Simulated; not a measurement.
# Ni2Se2, PBE +U: a self-consistent calculation at fixed positions

Program: an electronic-structure code (development build), plane waves with its own PAW datasets. The cell is a known structure type with other elements put in, at an estimated volume. It was generated, and needn't be a real material.

## Input

Lengths are in Å, energies in eV and positions fractional. Keys for the starting density, mixing and convergence are left out.

```yaml
crystal:
  lattice:
    - [2.57872933, 2.57872933, 0.0]
    - [-2.57872933, 2.57872933, 0.0]
    - [0.0, 0.0, 5.15745867]
  symmetry: { detect: false, time_reversal: true }
  atoms:
    - { symbol: Ni, position: [0.0, 0.0, 0.0], spin: 2.0 }
    - { symbol: Ni, position: [0.5, 0.5, 0.5], spin: 2.0 }
    - { symbol: Se, position: [0.0, 0.0, 0.5] }
    - { symbol: Se, position: [0.5, 0.5, 0.0] }
kpoints:
  mp_grid: { grid: [5, 5, 4], shift: [0.0, 0.0, 0.5] }
magnetization:
  spin_polarized: true
scf:
  occupations: { method: fermi_dirac }
hamiltonian:
  pseudopotentials: { kind: paw }
  xc: pbe
  hubbard:
    projectors: all-electron-ortho-atomic
    sites: [{ species: Ni, l: d, u_eff: 6.02 }]
basis:
  ecutwfc: 420
```

## Result

- Free energy: -22614.0773 eV per cell, -5653.5193 eV per atom (its zero depends on the PAW datasets)
- Energy extrapolated to zero smearing: -22614.0543 eV per cell
- Valence electrons: 68
- k-points at the start of the run: 50
- Spin: collinear
- Total spin moment of the cell: about -1.7 μB

Electrons near each atom are the smooth valence density's integral over a sphere (radii in Å: Ni 1.38, Se 1.40). The spheres may overlap, only waves up to 11 Å⁻¹ are summed, and the values aren't ionic charges. The spin moments are the program's own, from other spheres that don't overlap.

| Atom | Electrons | Spin moment, μB |
|---|---|---|
| Ni 1 | 17.39 | -0.97 |
| Ni 2 | 17.39 | -0.97 |
| Se 3 | 15.06 | 0.09 |
| Se 4 | 15.06 | 0.09 |

Long-wave Fourier components of the smooth valence density, as the integral over the cell of the density times exp(-iG·r), in electrons:

| h k l | d, Å | Re | Im |
|---|---|---|---|
| 0 1 1 | 2.978 | 5.47 | 0.00 |
| 0 1 -1 | 2.978 | 5.47 | 0.00 |
| 1 0 1 | 2.978 | 5.47 | 0.00 |
| 1 0 -1 | 2.978 | 5.47 | 0.00 |
| 0 0 2 | 2.579 | 44.4 | 0.00 |
| 1 1 0 | 2.579 | 44.6 | 0.00 |
| 1 -1 0 | 2.579 | 44.6 | 0.00 |
| 1 1 2 | 1.823 | 33.5 | 0.00 |
| 1 1 -2 | 1.823 | 33.5 | 0.00 |
| 1 -1 2 | 1.823 | 33.5 | 0.00 |
| 1 -1 -2 | 1.823 | 33.5 | 0.00 |
| 0 2 0 | 1.823 | 33.7 | 0.00 |
| 2 0 0 | 1.823 | 33.7 | 0.00 |
| 0 1 3 | 1.555 | 4.46 | 0.00 |

This state isn't known to be the ground state.
